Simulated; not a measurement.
# Ba2Zn2P2F2, LDA: a self-consistent calculation at fixed positions

Program: an electronic-structure code (development build), plane waves with its own PAW datasets. The cell is strained, with displaced atoms. It was generated, and needn't be a real material.

## Input

Lengths are in Å, energies in eV and positions fractional. Keys for the starting density, mixing and convergence are left out.

```yaml
crystal:
  lattice:
    - [4.178372, -0.000892, 0.001279]
    - [-0.000892, 4.183686, -0.001944]
    - [0.002911, -0.004424, 9.523957]
  atoms:
    - { symbol: Ba, position: [0.248427, 0.266111, 0.335717] }
    - { symbol: Ba, position: [0.747394, 0.750854, 0.668937] }
    - { symbol: Zn, position: [0.244803, 0.749654, 0.000177] }
    - { symbol: Zn, position: [0.758528, 0.251667, 0.003826] }
    - { symbol: P, position: [0.760823, 0.742586, 0.147959] }
    - { symbol: P, position: [0.241705, 0.239097, 0.857098] }
    - { symbol: F, position: [0.254794, 0.747546, 0.498139] }
    - { symbol: F, position: [0.749399, 0.252455, 0.501838] }
kpoints:
  mp_grid: { grid: [4, 4, 2], shift: [0.5, 0.5, 0.5] }
magnetization:
  spin_polarized: false
scf:
  occupations: { method: fermi_dirac, width: 0.0474 }
  lower_state_search: "off"
hamiltonian:
  pseudopotentials: { kind: paw }
  xc: lda
basis:
  ecutwfc: 420
```

## Result

- Free energy: -21100.9212 eV per cell, -2637.6152 eV per atom (its zero depends on the PAW datasets)
- Energy extrapolated to zero smearing: -21100.9212 eV per cell
- Valence electrons: 68
- k-points at the start of the run: 16
- Spin: not polarised

Electrons near each atom are the smooth valence density's integral over a sphere (radii in Å: Ba 1.40, Zn 1.40, P 1.39, F 0.96). The spheres may overlap, only waves up to 11 Å⁻¹ are summed, and the values aren't ionic charges.

| Atom | Electrons |
|---|---|
| Ba 1 | 7.36 |
| Ba 2 | 7.35 |
| Zn 3 | 11.36 |
| Zn 4 | 11.36 |
| P 5 | 4.54 |
| P 6 | 4.54 |
| F 7 | 6.69 |
| F 8 | 6.68 |

Long-wave Fourier components of the smooth valence density, as its integral over the cell times exp(-iG·r), in electrons:

| h k l | d, Å | Re | Im |
|---|---|---|---|
| 0 0 1 | 9.524 | 6.04 | -0.26 |
| 0 0 2 | 4.762 | 25.2 | -0.26 |
| 0 1 0 | 4.184 | -0.78 | 0.03 |
| 1 0 0 | 4.178 | 0.97 | -0.01 |
| 0 1 -1 | 3.832 | 4.56 | -0.67 |
| 0 1 1 | 3.829 | -3.85 | 0.77 |
| 1 0 1 | 3.827 | -2.84 | -0.12 |
| 1 0 -1 | 3.825 | 5.32 | 0.20 |
| 0 0 3 | 3.175 | 9.80 | -0.81 |
| 0 1 -2 | 3.144 | -9.76 | -0.19 |
| 1 0 2 | 3.142 | 11.5 | -0.29 |
| 0 1 2 | 3.142 | 9.51 | -0.42 |
| 1 0 -2 | 3.140 | -10.4 | -0.35 |
| 1 -1 0 | 2.957 | -17.5 | 0.45 |

This state isn't known to be the ground state.
